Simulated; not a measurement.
# WBa2ZnO6, BLYP: a self-consistent calculation at fixed positions

Program: an electronic-structure code (development build), plane waves with its own PAW datasets. The cell matches entry 1537302 of the Crystallography Open Database, at 1.042 times its volume per atom.

## Input

Lengths are in Å, energies in eV and positions fractional. Keys for the starting density, mixing and convergence are left out.

```yaml
crystal:
  lattice:
    - [0.0, 4.115347, 4.115347]
    - [4.115347, 0.0, 4.115347]
    - [4.115347, 4.115347, 0.0]
  atoms:
    - { symbol: W, position: [0.0, 0.0, 0.0] }
    - { symbol: Ba, position: [0.25, 0.25, 0.25] }
    - { symbol: Ba, position: [0.75, 0.75, 0.75] }
    - { symbol: Zn, position: [0.5, 0.5, 0.5] }
    - { symbol: O, position: [0.776, 0.224, 0.224] }
    - { symbol: O, position: [0.224, 0.776, 0.224] }
    - { symbol: O, position: [0.224, 0.776, 0.776] }
    - { symbol: O, position: [0.776, 0.224, 0.776] }
    - { symbol: O, position: [0.224, 0.224, 0.776] }
    - { symbol: O, position: [0.776, 0.776, 0.224] }
kpoints:
  mp_grid: { grid: [4, 4, 4], shift: [0.0, 0.0, 0.0] }
magnetization:
  spin_polarized: false
scf:
  occupations: { method: fermi_dirac, width: 0.1488 }
  lower_state_search: "off"
hamiltonian:
  pseudopotentials: { kind: paw }
  xc: blyp
basis:
  ecutwfc: 420
```

## Result

- Free energy: -29099.2709 eV per cell, -2909.9271 eV per atom (its zero depends on the PAW datasets)
- Energy extrapolated to zero smearing: -29099.2709 eV per cell
- Valence electrons: 82
- k-points at the start of the run: 8
- Spin: not polarised

Electrons near each atom are the smooth valence density's integral over a sphere (radii in Å: W 1.40, Ba 1.40, Zn 1.40, O 0.95). The spheres may overlap, only waves up to 11 Å⁻¹ are summed, and the values aren't ionic charges.

| Atom | Electrons |
|---|---|
| W 1 | 14.40 |
| Ba 2 | 7.37 |
| Ba 3 | 7.37 |
| Zn 4 | 10.99 |
| O 5 | 5.79 |
| O 6 | 5.79 |
| O 7 | 5.79 |
| O 8 | 5.79 |
| O 9 | 5.79 |
| O 10 | 5.79 |

Long-wave Fourier components of the smooth valence density, as its integral over the cell times exp(-iG·r), in electrons:

| h k l | d, Å | Re | Im |
|---|---|---|---|
| 0 0 1 | 4.752 | 5.51 | 0.00 |
| 0 1 0 | 4.752 | 5.51 | 0.00 |
| 1 0 0 | 4.752 | 5.51 | 0.00 |
| 1 1 1 | 4.752 | 5.51 | 0.00 |
| 0 1 1 | 4.115 | 19.3 | 0.00 |
| 1 0 1 | 4.115 | 19.3 | 0.00 |
| 1 1 0 | 4.115 | 19.3 | 0.00 |
| 0 1 -1 | 2.910 | 13.6 | 0.00 |
| 1 0 -1 | 2.910 | 13.6 | 0.00 |
| 1 1 2 | 2.910 | 13.6 | 0.00 |
| 1 2 1 | 2.910 | 13.6 | 0.00 |
| 1 -1 0 | 2.910 | 13.6 | 0.00 |
| 2 1 1 | 2.910 | 13.6 | 0.00 |
| 0 1 2 | 2.482 | -3.06 | 0.00 |

This state isn't known to be the ground state.
